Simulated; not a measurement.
# CdMgC2O6, PBE: a self-consistent calculation at fixed positions

Program: an electronic-structure code (development build), plane waves with its own PAW datasets. The cell is disordered. It was generated, and needn't be a real material.

## Input

Lengths are in Å, energies in eV and positions fractional. Keys for the starting density, mixing and convergence are left out.

```yaml
crystal:
  lattice:
    - [4.710264, -0.170691, 0.366126]
    - [-0.430373, 5.163992, 0.555554]
    - [0.36495, 0.324374, 4.765266]
  atoms:
    - { symbol: Cd, position: [0.173382, 0.358942, 0.6319] }
    - { symbol: Mg, position: [0.060737, 0.69306, 0.085152] }
    - { symbol: C, position: [0.444917, 0.394622, 0.118058] }
    - { symbol: C, position: [0.580989, 0.810037, 0.987462] }
    - { symbol: O, position: [0.378087, 0.920514, 0.643035] }
    - { symbol: O, position: [0.675174, 0.44077, 0.425675] }
    - { symbol: O, position: [0.900965, 0.922624, 0.65555] }
    - { symbol: O, position: [0.681097, 0.871885, 0.361066] }
    - { symbol: O, position: [0.716574, 0.181215, 0.952322] }
    - { symbol: O, position: [0.731022, 0.557585, 0.765469] }
kpoints:
  mp_grid: { grid: [4, 4, 4], shift: [0.0, 0.0, 0.0] }
magnetization:
  spin_polarized: false
scf:
  occupations: { method: fermi_dirac }
  lower_state_search: "off"
hamiltonian:
  pseudopotentials: { kind: paw }
  xc: pbe
basis:
  ecutwfc: 420
```

## Result

- Free energy: -14056.9474 eV per cell, -1405.6947 eV per atom (its zero depends on the PAW datasets)
- Energy extrapolated to zero smearing: -14056.8488 eV per cell
- Valence electrons: 74
- k-points at the start of the run: 36
- Spin: not polarised

Electrons near each atom are the smooth valence density's integral over a sphere (radii in Å: Cd 1.40, Mg 1.40, C 1.06, O 0.95). The spheres may overlap, only waves up to 11 Å⁻¹ are summed, and the values aren't ionic charges.

| Atom | Electrons |
|---|---|
| Cd 1 | 18.51 |
| Mg 2 | 8.81 |
| C 3 | 3.15 |
| C 4 | 3.20 |
| O 5 | 5.31 |
| O 6 | 5.38 |
| O 7 | 5.34 |
| O 8 | 5.28 |
| O 9 | 5.34 |
| O 10 | 5.39 |

Long-wave Fourier components of the smooth valence density, as its integral over the cell times exp(-iG·r), in electrons:

| h k l | d, Å | Re | Im |
|---|---|---|---|
| 0 1 0 | 5.089 | -9.62 | -0.38 |
| 0 0 1 | 4.652 | -7.65 | 15.0 |
| 1 0 0 | 4.629 | 3.86 | 1.94 |
| 0 1 1 | 3.806 | 10.7 | 6.33 |
| 1 -1 0 | 3.688 | 3.37 | 5.87 |
| 1 0 1 | 3.607 | 6.81 | 11.1 |
| 1 1 0 | 3.210 | -11.6 | 7.05 |
| 0 1 -1 | 3.153 | -6.42 | 8.93 |
| 1 0 -1 | 3.031 | -6.50 | 0.69 |
| 1 1 1 | 2.995 | 16.8 | 0.02 |
| 1 -1 1 | 2.893 | -17.7 | -4.29 |
| 1 -1 -1 | 2.887 | -3.75 | -13.1 |
| 0 2 0 | 2.545 | -1.05 | 17.2 |
| 0 2 1 | 2.432 | -17.4 | -15.4 |

This state isn't known to be the ground state.
